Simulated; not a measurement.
# Al6Sr2, a composed functional: a self-consistent calculation at fixed positions

Program: an electronic-structure code (development build), plane waves with its own PAW datasets. The cell is a known structure type with other elements put in, at an estimated volume. It was generated, and needn't be a real material.

## Input

Lengths are in Å, energies in eV and positions fractional. Keys for the starting density, mixing and convergence are left out.

```yaml
crystal:
  lattice:
    - [0.0, 4.383348, 0.0]
    - [4.383348, 0.0, 0.0]
    - [2.191674, 2.191674, -9.45486]
  atoms:
    - { symbol: Al, position: [0.5, 0.0, 0.0] }
    - { symbol: Al, position: [0.0, 0.5, 0.0] }
    - { symbol: Al, position: [0.75, 0.25, 0.5] }
    - { symbol: Al, position: [0.25, 0.75, 0.5] }
    - { symbol: Al, position: [0.3751, 0.3751, 0.2498] }
    - { symbol: Al, position: [0.6249, 0.6249, 0.7502] }
    - { symbol: Sr, position: [0.1191, 0.1191, 0.7618] }
    - { symbol: Sr, position: [0.8809, 0.8809, 0.2382] }
kpoints:
  mp_grid: { grid: [3, 3, 1], shift: [0, 0, 0] }
magnetization:
  spin_polarized: false
scf:
  occupations: { method: fermi_dirac }
hamiltonian:
  pseudopotentials: { kind: paw }
  xc: { preset: r2scan0, exx: 0.067 }
basis:
  ecutwfc: 500
```

## Result

The hybrid ran on the mesh above. Its free energy and density were then corrected to a 4×4×2 mesh, by adding the change that an r2SCAN run showed between the two meshes.

- Free energy: -10351.1596 eV per cell, -1293.8950 eV per atom (its zero depends on the PAW datasets)
- Valence electrons: 38
- k-points at the start of the run: 4
- Spin: not polarised

Electrons near each atom are the smooth valence density's integral over a sphere (radii in Å: Al 1.40, Sr 1.40). The spheres may overlap, only waves up to 11 Å⁻¹ are summed, and the values aren't ionic charges.

| Atom | Electrons |
|---|---|
| Al 1 | 1.87 |
| Al 2 | 1.87 |
| Al 3 | 1.80 |
| Al 4 | 1.80 |
| Al 5 | 1.85 |
| Al 6 | 1.85 |
| Sr 7 | 8.22 |
| Sr 8 | 8.22 |

Long-wave Fourier components of the smooth valence density, as its integral over the cell times exp(-iG·r), in electrons:

| h k l | d, Å | Re | Im |
|---|---|---|---|
| 0 0 1 | 9.455 | 1.37 | 0.00 |
| 0 0 2 | 4.727 | -10.8 | 0.00 |
| 0 1 0 | 4.270 | 7.70 | 0.00 |
| 0 1 1 | 4.270 | 7.68 | 0.00 |
| 1 0 0 | 4.270 | 7.70 | 0.00 |
| 1 0 1 | 4.270 | 7.68 | 0.00 |
| 0 1 2 | 3.599 | -5.69 | 0.00 |
| 0 1 -1 | 3.599 | -5.68 | 0.00 |
| 1 0 2 | 3.599 | -5.69 | 0.00 |
| 1 0 -1 | 3.599 | -5.68 | 0.00 |
| 0 0 3 | 3.152 | -2.08 | 0.00 |
| 1 1 1 | 3.099 | 8.47 | 0.00 |
| 1 -1 0 | 3.099 | 8.46 | 0.00 |
| 1 1 0 | 2.945 | 0.70 | 0.00 |

This state isn't known to be the ground state.
